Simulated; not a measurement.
# O3TiBa, a composed functional: a self-consistent calculation at fixed positions

Program: an electronic-structure code (development build), plane waves with its own PAW datasets. The cell matches entry 1542189 of the Crystallography Open Database, at 1.008 times its volume per atom.

## Input

Lengths are in Å, energies in eV and positions fractional. Keys for the starting density, mixing and convergence are left out.

```yaml
crystal:
  lattice:
    - [4.09315607, 0.0, 0.0]
    - [0.0, 4.09315607, 0.0]
    - [0.0, 0.0, 4.09315607]
  atoms:
    - { symbol: O, position: [0.0, 0.0, 0.5] }
    - { symbol: O, position: [0.5, 0.0, 0.0] }
    - { symbol: O, position: [0.0, 0.5, 0.0] }
    - { symbol: Ti, position: [0.5, 0.5, 0.5], spin: 1.0 }
    - { symbol: Ba, position: [0.0, 0.0, 0.0] }
kpoints:
  mp_grid: { grid: [5, 5, 5], shift: [0, 0, 0] }
magnetization:
  spin_polarized: true
scf:
  occupations: { method: fermi_dirac }
hamiltonian:
  pseudopotentials: { kind: paw }
  xc:
    exchange: pbe
    correlation: pbe
    exx: { coeff: 0.427, omega: 0.305 }
basis:
  ecutwfc: 420
```

## Result

- Free energy: -10148.9564 eV per cell, -2029.7913 eV per atom (its zero depends on the PAW datasets)
- Energy extrapolated to zero smearing: -10148.9438 eV per cell
- Valence electrons: 40
- k-points at the start of the run: 10
- Spin: collinear
- Total spin moment of the cell: about 3.6 μB

Electrons near each atom are the smooth valence density's integral over a sphere (radii in Å: O 0.95, Ti 1.40, Ba 1.40). The spheres may overlap, only waves up to 11 Å⁻¹ are summed, and the values aren't ionic charges. The spin moments are the program's own, from other spheres that don't overlap.

| Atom | Electrons | Spin moment, μB |
|---|---|---|
| O 1 | 5.78 | 0.41 |
| O 2 | 5.78 | 0.41 |
| O 3 | 5.78 | 0.41 |
| Ti 4 | 10.17 | 1.78 |
| Ba 5 | 8.63 | 0.34 |

Long-wave Fourier components of the smooth valence density, as its integral over the cell times exp(-iG·r), in electrons:

| h k l | d, Å | Re | Im |
|---|---|---|---|
| 0 0 1 | 4.093 | 2.09 | 0.00 |
| 0 1 0 | 4.093 | 2.09 | 0.00 |
| 1 0 0 | 4.093 | 2.09 | 0.00 |
| 0 1 1 | 2.894 | 5.84 | 0.00 |
| 0 1 -1 | 2.894 | 5.84 | 0.00 |
| 1 0 1 | 2.894 | 5.84 | 0.00 |
| 1 0 -1 | 2.894 | 5.84 | 0.00 |
| 1 1 0 | 2.894 | 5.84 | 0.00 |
| 1 -1 0 | 2.894 | 5.84 | 0.00 |
| 1 1 1 | 2.363 | -15.2 | 0.00 |
| 1 1 -1 | 2.363 | -15.2 | 0.00 |
| 1 -1 1 | 2.363 | -15.2 | 0.00 |
| 1 -1 -1 | 2.363 | -15.2 | 0.00 |
| 0 0 2 | 2.047 | 15.7 | 0.00 |

This state isn't known to be the ground state.
